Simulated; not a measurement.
# Ag3VSe4, r2SCAN: a self-consistent calculation at fixed positions

Program: an electronic-structure code (development build), plane waves with its own PAW datasets. The cell is a crystal's, with a point defect. It was generated, and needn't be a real material.

## Input

Lengths are in Å, energies in eV and positions fractional. Keys for the starting density, mixing and convergence are left out.

```yaml
crystal:
  lattice:
    - [5.733886, 0.126602, -0.000244]
    - [0.126602, 5.840744, 0.069245]
    - [-0.000244, 0.069245, 5.581665]
  atoms:
    - { symbol: Ag, position: [0.01808, 0.500492, 0.489079] }
    - { symbol: Ag, position: [0.488515, 0.019912, 0.490664] }
    - { symbol: V, position: [0.502414, 0.492804, 0.985639] }
    - { symbol: Ag, position: [0.482523, 0.469823, 0.480327] }
    - { symbol: Se, position: [0.252456, 0.256918, 0.236524] }
    - { symbol: Se, position: [0.237855, 0.752331, 0.697698] }
    - { symbol: Se, position: [0.778294, 0.732902, 0.250118] }
    - { symbol: Se, position: [0.751679, 0.261578, 0.746268] }
kpoints:
  mp_grid: { grid: [3, 3, 3], shift: [0.5, 0.0, 0.5] }
magnetization:
  spin_polarized: false
scf:
  occupations: { method: fermi_dirac }
  lower_state_search: "off"
hamiltonian:
  pseudopotentials: { kind: paw }
  xc: r2scan
basis:
  ecutwfc: 500
```

## Result

- Free energy: -47640.4448 eV per cell, -5955.0556 eV per atom (its zero depends on the PAW datasets)
- Energy extrapolated to zero smearing: -47640.4078 eV per cell
- Valence electrons: 134
- k-points at the start of the run: 14
- Spin: not polarised

Electrons near each atom are the smooth valence density's integral over a sphere (radii in Å: Ag 1.40, V 1.40, Se 1.40). The spheres may overlap, only waves up to 11 Å⁻¹ are summed, and the values aren't ionic charges.

| Atom | Electrons |
|---|---|
| Ag 1 | 18.58 |
| Ag 2 | 18.34 |
| V 3 | 12.02 |
| Ag 4 | 18.62 |
| Se 5 | 15.43 |
| Se 6 | 15.30 |
| Se 7 | 15.17 |
| Se 8 | 15.24 |

Long-wave Fourier components of the smooth valence density, as its integral over the cell times exp(-iG·r), in electrons:

| h k l | d, Å | Re | Im |
|---|---|---|---|
| 0 1 0 | 5.835 | -30.8 | -5.71 |
| 1 0 0 | 5.730 | -24.3 | -4.93 |
| 0 0 1 | 5.580 | -42.3 | -3.88 |
| 1 1 0 | 4.181 | -5.81 | 8.77 |
| 0 1 1 | 4.083 | 5.06 | 1.52 |
| 1 -1 0 | 4.002 | -5.29 | -8.28 |
| 1 0 -1 | 3.999 | 5.95 | 7.44 |
| 1 0 1 | 3.996 | 3.51 | 7.05 |
| 0 1 -1 | 3.985 | 4.59 | -2.97 |
| 1 1 1 | 3.373 | 20.4 | 40.7 |
| 1 1 -1 | 3.319 | 15.4 | -52.5 |
| 1 -1 -1 | 3.279 | 28.1 | 46.0 |
| 1 -1 1 | 3.226 | 25.2 | -41.5 |
| 0 2 0 | 2.918 | 1.59 | 2.71 |

This state isn't known to be the ground state.
